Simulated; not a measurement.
# PrI3Sn, r2SCAN: a self-consistent calculation at fixed positions

Program: an electronic-structure code (development build), plane waves with its own PAW datasets. The cell is a known structure type with other elements put in, then strained and with its atoms displaced. It was generated, and needn't be a real material.

## Input

Lengths are in Å, energies in eV and positions fractional. Keys for the starting density, mixing and convergence are left out.

```yaml
crystal:
  lattice:
    - [6.066971, 0.032015, -0.038429]
    - [0.032015, 5.96597, 0.034842]
    - [-0.038429, 0.034842, 5.648292]
  atoms:
    - { symbol: Pr, position: [0.999528, 0.062427, 0.063306] }
    - { symbol: I, position: [0.033984, 0.534568, 0.503102] }
    - { symbol: I, position: [0.499206, 0.985383, 0.478666] }
    - { symbol: I, position: [0.527386, 0.43312, 0.086664] }
    - { symbol: Sn, position: [0.450362, 0.495638, 0.534014] }
kpoints:
  mp_grid: { grid: [3, 3, 3], shift: [0.0, 0.5, 0.0] }
magnetization:
  spin_polarized: false
scf:
  occupations: { method: gaussian, width: 0.0398 }
hamiltonian:
  pseudopotentials: { kind: paw }
  xc: r2scan
basis:
  ecutwfc: 500
```

## Result

- Free energy: -35569.7250 eV per cell, -7113.9450 eV per atom (its zero depends on the PAW datasets)
- Energy extrapolated to zero smearing: -35569.7107 eV per cell
- Valence electrons: 78
- k-points at the start of the run: 14
- Spin: not polarised

Electrons near each atom are the smooth valence density's integral over a sphere (radii in Å: Pr 1.40, I 1.40, Sn 1.40). The spheres may overlap, only waves up to 11 Å⁻¹ are summed, and the values aren't ionic charges.

| Atom | Electrons |
|---|---|
| Pr 1 | 10.37 |
| I 2 | 15.18 |
| I 3 | 15.13 |
| I 4 | 15.20 |
| Sn 5 | 12.45 |

Long-wave Fourier components of the smooth valence density, as its integral over the cell times exp(-iG·r), in electrons:

| h k l | d, Å | Re | Im |
|---|---|---|---|
| 1 0 0 | 6.066 | -16.3 | -4.26 |
| 0 1 0 | 5.965 | -15.7 | -5.64 |
| 0 0 1 | 5.648 | -18.9 | -10.4 |
| 1 1 0 | 4.277 | 5.26 | 7.57 |
| 1 -1 0 | 4.231 | 2.39 | -0.10 |
| 1 0 -1 | 4.161 | 4.47 | 4.49 |
| 0 1 1 | 4.126 | 2.84 | -11.8 |
| 1 0 1 | 4.107 | 8.06 | 10.8 |
| 0 1 -1 | 4.077 | 10.1 | -9.73 |
| 1 -1 -1 | 3.415 | 30.0 | -2.30 |
| 1 1 -1 | 3.410 | 28.2 | -1.59 |
| 1 1 1 | 3.408 | 27.4 | -11.4 |
| 1 -1 1 | 3.357 | 24.4 | -10.2 |
| 2 0 0 | 3.033 | 41.8 | -2.82 |

This state isn't known to be the ground state.
